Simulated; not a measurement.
# RbCd4N3, PBE with spin-orbit coupling: a self-consistent calculation at fixed positions

Program: an electronic-structure code (development build), plane waves with its own PAW datasets. The cell is a known structure type with other elements put in, at an estimated volume. It was generated, and needn't be a real material.

## Input

Lengths are in Å, energies in eV and positions fractional. Keys for the starting density, mixing and convergence are left out.

```yaml
crystal:
  lattice:
    - [4.14499, 0.0, 0.0]
    - [-2.072495, 3.58967, 0.0]
    - [-2.072495, 1.196557, 11.406624]
  atoms:
    - { symbol: Rb, position: [0.5, 0.5, 0.5] }
    - { symbol: Cd, position: [0.08647, 0.91353, 0.25941] }
    - { symbol: Cd, position: [0.91353, 0.08647, 0.74059] }
    - { symbol: Cd, position: [0.30242, 0.69758, 0.90726] }
    - { symbol: Cd, position: [0.69758, 0.30242, 0.09274] }
    - { symbol: "N", position: [0.231, 0.769, 0.693] }
    - { symbol: "N", position: [0.769, 0.231, 0.307] }
    - { symbol: "N", position: [0.0, 0.0, 0.0] }
kpoints:
  mp_grid: { grid: [5, 5, 2], shift: [0.0, 0.0, 0.0] }
magnetization:
  noncollinear: true
  spin_orbit: true
scf:
  occupations: { method: fermi_dirac, width: 0.0492 }
hamiltonian:
  pseudopotentials: { kind: paw_fr }
  xc: pbe
total_charge: -2
basis:
  ecutwfc: 420
```

## Result

- Free energy: -37424.6288 eV per cell, -4678.0786 eV per atom (its zero depends on the PAW datasets)
- Energy extrapolated to zero smearing: -37424.6228 eV per cell
- Valence electrons: 106
- k-points at the start of the run: 18
- Spin: spinor wavefunctions, with every site's spin moment under 0.01 μB

Electrons near each atom are the smooth valence density's integral over a sphere (radii in Å: Rb 1.40, Cd 1.40, N 1.02). The spheres may overlap, only waves up to 11 Å⁻¹ are summed, and the values aren't ionic charges.

| Atom | Electrons |
|---|---|
| Rb 1 | 7.54 |
| Cd 2 | 18.77 |
| Cd 3 | 18.77 |
| Cd 4 | 18.74 |
| Cd 5 | 18.74 |
| N 6 | 4.57 |
| N 7 | 4.57 |
| N 8 | 4.51 |

Long-wave Fourier components of the smooth valence density, as its integral over the cell times exp(-iG·r), in electrons:

| h k l | d, Å | Re | Im |
|---|---|---|---|
| 0 0 1 | 11.407 | 23.1 | 0.00 |
| 0 0 2 | 5.703 | -16.6 | 0.00 |
| 0 0 3 | 3.802 | 6.01 | 0.00 |
| 0 1 0 | 3.570 | 15.7 | 0.00 |
| 1 0 0 | 3.570 | 15.7 | 0.00 |
| 1 -1 -1 | 3.570 | 15.7 | 0.00 |
| 0 1 1 | 3.513 | -8.37 | 0.00 |
| 1 0 -1 | 3.513 | -8.37 | 0.00 |
| 1 -1 0 | 3.513 | -8.37 | 0.00 |
| 0 1 -1 | 3.310 | 5.99 | 0.00 |
| 1 0 1 | 3.310 | 5.99 | 0.00 |
| 1 -1 -2 | 3.310 | 5.99 | 0.00 |
| 0 1 2 | 3.179 | -50.0 | 0.00 |
| 1 0 -2 | 3.179 | -50.0 | 0.00 |

This state isn't known to be the ground state.
